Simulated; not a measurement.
# Au2Ba2Sb2, a composed functional: a self-consistent calculation at fixed positions

Program: an electronic-structure code (development build), plane waves with its own PAW datasets. The cell is strained, with displaced atoms. It was generated, and needn't be a real material.

## Input

Lengths are in Å, energies in eV and positions fractional. Keys for the starting density, mixing and convergence are left out.

```yaml
crystal:
  lattice:
    - [4.738498, 0.019711, 0.019914]
    - [-2.352179, 4.142859, -0.014039]
    - [0.039014, -0.009235, 9.087346]
  atoms:
    - { symbol: Au, position: [0.994544, 0.005839, 0.989846] }
    - { symbol: Au, position: [0.978938, 0.986197, 0.502268] }
    - { symbol: Ba, position: [0.344333, 0.672006, 0.248826] }
    - { symbol: Ba, position: [0.662123, 0.354326, 0.74792] }
    - { symbol: Sb, position: [0.328865, 0.672117, 0.750035] }
    - { symbol: Sb, position: [0.670138, 0.34803, 0.256615] }
kpoints:
  mp_grid: { grid: [3, 3, 1], shift: [0, 0, 0] }
magnetization:
  spin_polarized: false
scf:
  occupations: { method: cold, width: 0.0536 }
hamiltonian:
  pseudopotentials: { kind: paw }
  xc:
    exchange: pbe
    correlation: pbe
    exx: [{ coeff: 0.286, omega: 0.872 }, { coeff: 0.14 }]
basis:
  ecutwfc: 420
```

## Result

The hybrid ran on the mesh above. Its free energy and density were then corrected to a 4×4×2 mesh, by adding the change that a PBE run showed between the two meshes.

- Free energy: -51183.7760 eV per cell, -8530.6293 eV per atom (its zero depends on the PAW datasets)
- Valence electrons: 88
- k-points at the start of the run: 5
- Spin: not polarised

Electrons near each atom are the smooth valence density's integral over a sphere (radii in Å: Au 1.40, Ba 1.40, Sb 1.40). The spheres may overlap, only waves up to 11 Å⁻¹ are summed, and the values aren't ionic charges.

| Atom | Electrons |
|---|---|
| Au 1 | 17.71 |
| Au 2 | 17.70 |
| Ba 3 | 7.65 |
| Ba 4 | 7.66 |
| Sb 5 | 13.31 |
| Sb 6 | 13.32 |

Long-wave Fourier components of the smooth valence density, as the integral over the cell of the density times exp(-iG·r), in electrons:

| h k l | d, Å | Re | Im |
|---|---|---|---|
| 0 0 1 | 9.087 | -0.66 | 1.41 |
| 0 0 2 | 4.543 | -4.86 | 2.24 |
| 0 1 0 | 4.153 | 11.8 | 1.94 |
| 1 0 0 | 4.130 | 12.8 | 2.53 |
| 1 -1 0 | 4.101 | 13.8 | 0.69 |
| 0 1 -1 | 3.780 | 10.0 | -2.82 |
| 0 1 1 | 3.774 | -9.42 | 0.25 |
| 1 0 1 | 3.769 | 10.6 | -0.53 |
| 1 0 -1 | 3.751 | -9.95 | -3.13 |
| 1 -1 1 | 3.750 | -9.36 | 1.24 |
| 1 -1 -1 | 3.726 | 9.67 | 0.41 |
| 0 1 -2 | 3.068 | 36.5 | -1.18 |
| 1 0 2 | 3.066 | 35.6 | 2.88 |
| 0 1 2 | 3.062 | 37.7 | 0.52 |

This state isn't known to be the ground state.
